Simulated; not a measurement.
# PtHo, PBE +U with spin-orbit coupling: a self-consistent calculation at fixed positions

Program: an electronic-structure code (development build), plane waves with its own PAW datasets. The cell is a known structure type with other elements put in, at an estimated volume. It was generated, and needn't be a real material.

## Input

Lengths are in Å, energies in eV and positions fractional. Keys for the starting density, mixing and convergence are left out.

```yaml
crystal:
  lattice:
    - [3.431853, 0.0, 0.0]
    - [0.0, 3.431853, 0.0]
    - [0.0, 0.0, 3.431853]
  atoms:
    - { symbol: Pt, position: [0.0, 0.0, 0.0] }
    - { symbol: Ho, position: [0.5, 0.5, 0.5] }
kpoints:
  mp_grid: { grid: [5, 5, 5], shift: [0.5, 0.5, 0.5] }
magnetization:
  noncollinear: true
  spin_orbit: true
scf:
  occupations: { method: fermi_dirac, width: 0.0551 }
hamiltonian:
  pseudopotentials: { kind: paw_fr }
  xc: pbe
  hubbard:
    projectors: all-electron-ortho-atomic
    sites: [{ species: Ho, l: f, u_eff: 3.81 }]
basis:
  ecutwfc: 420
```

## Result

- Free energy: -23889.1993 eV per cell, -11944.5996 eV per atom (its zero depends on the PAW datasets)
- Energy extrapolated to zero smearing: -23889.1845 eV per cell
- Valence electrons: 39
- k-points at the start of the run: 63 (the crystal's symmetry wasn't imposed)
- Spin: spinor wavefunctions, with every site's spin moment under 0.01 μB

Electrons near each atom are the smooth valence density's integral over a sphere (radii in Å: Pt 1.40, Ho 1.40). The spheres may overlap, only waves up to 11 Å⁻¹ are summed, and the values aren't ionic charges.

| Atom | Electrons |
|---|---|
| Pt 1 | 17.01 |
| Ho 2 | 18.97 |

Eigenvalues of the Hubbard occupation matrices (spin and orbital together):

- Ho 2 4f: 0.03 0.03 0.12 0.12 1.00 1.00 1.00 1.00 1.00 1.00 1.00 1.00 1.00 1.00

Long-wave Fourier components of the smooth valence density, as the integral over the cell of the density times exp(-iG·r), in electrons:

| h k l | d, Å | Re | Im |
|---|---|---|---|
| 0 0 1 | 3.432 | -2.48 | 0.00 |
| 0 1 0 | 3.432 | -2.48 | 0.00 |
| 1 0 0 | 3.432 | -2.48 | 0.00 |
| 0 1 1 | 2.427 | 19.9 | 0.00 |
| 0 1 -1 | 2.427 | 19.9 | 0.00 |
| 1 0 1 | 2.427 | 19.9 | 0.00 |
| 1 0 -1 | 2.427 | 19.9 | 0.00 |
| 1 1 0 | 2.427 | 19.9 | 0.00 |
| 1 -1 0 | 2.427 | 19.9 | 0.00 |
| 1 1 1 | 1.981 | -3.07 | 0.00 |
| 1 1 -1 | 1.981 | -3.07 | 0.00 |
| 1 -1 1 | 1.981 | -3.07 | 0.00 |
| 1 -1 -1 | 1.981 | -3.07 | 0.00 |
| 0 0 2 | 1.716 | 12.2 | 0.00 |

A later search on this cell and these settings reached a lower state, so the state above isn't the ground state. An open f shell has many self-consistent states, and a run often ends in a higher one.
